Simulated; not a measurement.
# BeH2, a composed functional: a self-consistent calculation at fixed positions

Program: an electronic-structure code (development build), plane waves with its own PAW datasets. The cell is a known structure type with other elements put in, at an estimated volume. It was generated, and needn't be a real material.

## Input

Lengths are in Å, energies in eV and positions fractional. Keys for the starting density, mixing and convergence are left out.

```yaml
crystal:
  lattice:
    - [0.0, 2.036448, 2.036448]
    - [2.036448, 0.0, 2.036448]
    - [2.036448, 2.036448, 0.0]
  atoms:
    - { symbol: Be, position: [0.0, 0.0, 0.0] }
    - { symbol: H, position: [0.25, 0.25, 0.25] }
    - { symbol: H, position: [0.75, 0.75, 0.75] }
kpoints:
  mp_grid: { grid: [5, 5, 5], shift: [0, 0, 0] }
magnetization:
  spin_polarized: false
scf:
  occupations: { method: fermi_dirac, width: 0.1019 }
hamiltonian:
  pseudopotentials: { kind: paw }
  xc: { preset: r2scan0, exx: 0.118 }
basis:
  ecutwfc: 500
```

## Result

The hybrid ran on the mesh above. Its free energy and density were then corrected to a 8×8×8 mesh, by adding the change that an r2SCAN run showed between the two meshes.

- Free energy: -123.7572 eV per cell, -41.2524 eV per atom (its zero depends on the PAW datasets)
- Valence electrons: 4
- k-points at the start of the run: 10
- Spin: not polarised

Electrons near each atom are the smooth valence density's integral over a sphere (radii in Å: Be 1.31, H 0.66). The spheres may overlap, only waves up to 11 Å⁻¹ are summed, and the values aren't ionic charges.

| Atom | Electrons |
|---|---|
| Be 1 | 1.90 |
| H 2 | 0.71 |
| H 3 | 0.71 |

Long-wave Fourier components of the smooth valence density, as its integral over the cell times exp(-iG·r), in electrons:

| h k l | d, Å | Re | Im |
|---|---|---|---|
| 0 0 1 | 2.352 | 0.14 | 0.00 |
| 0 1 0 | 2.352 | 0.14 | 0.00 |
| 1 0 0 | 2.352 | 0.14 | 0.00 |
| 1 1 1 | 2.352 | 0.14 | 0.00 |
| 0 1 1 | 2.036 | -0.97 | 0.00 |
| 1 0 1 | 2.036 | -0.97 | 0.00 |
| 1 1 0 | 2.036 | -0.97 | 0.00 |
| 0 1 -1 | 1.440 | 0.43 | 0.00 |
| 1 0 -1 | 1.440 | 0.43 | 0.00 |
| 1 1 2 | 1.440 | 0.43 | 0.00 |
| 1 2 1 | 1.440 | 0.43 | 0.00 |
| 1 -1 0 | 1.440 | 0.43 | 0.00 |
| 2 1 1 | 1.440 | 0.43 | 0.00 |
| 0 1 2 | 1.228 | -0.04 | 0.00 |

This state isn't known to be the ground state.
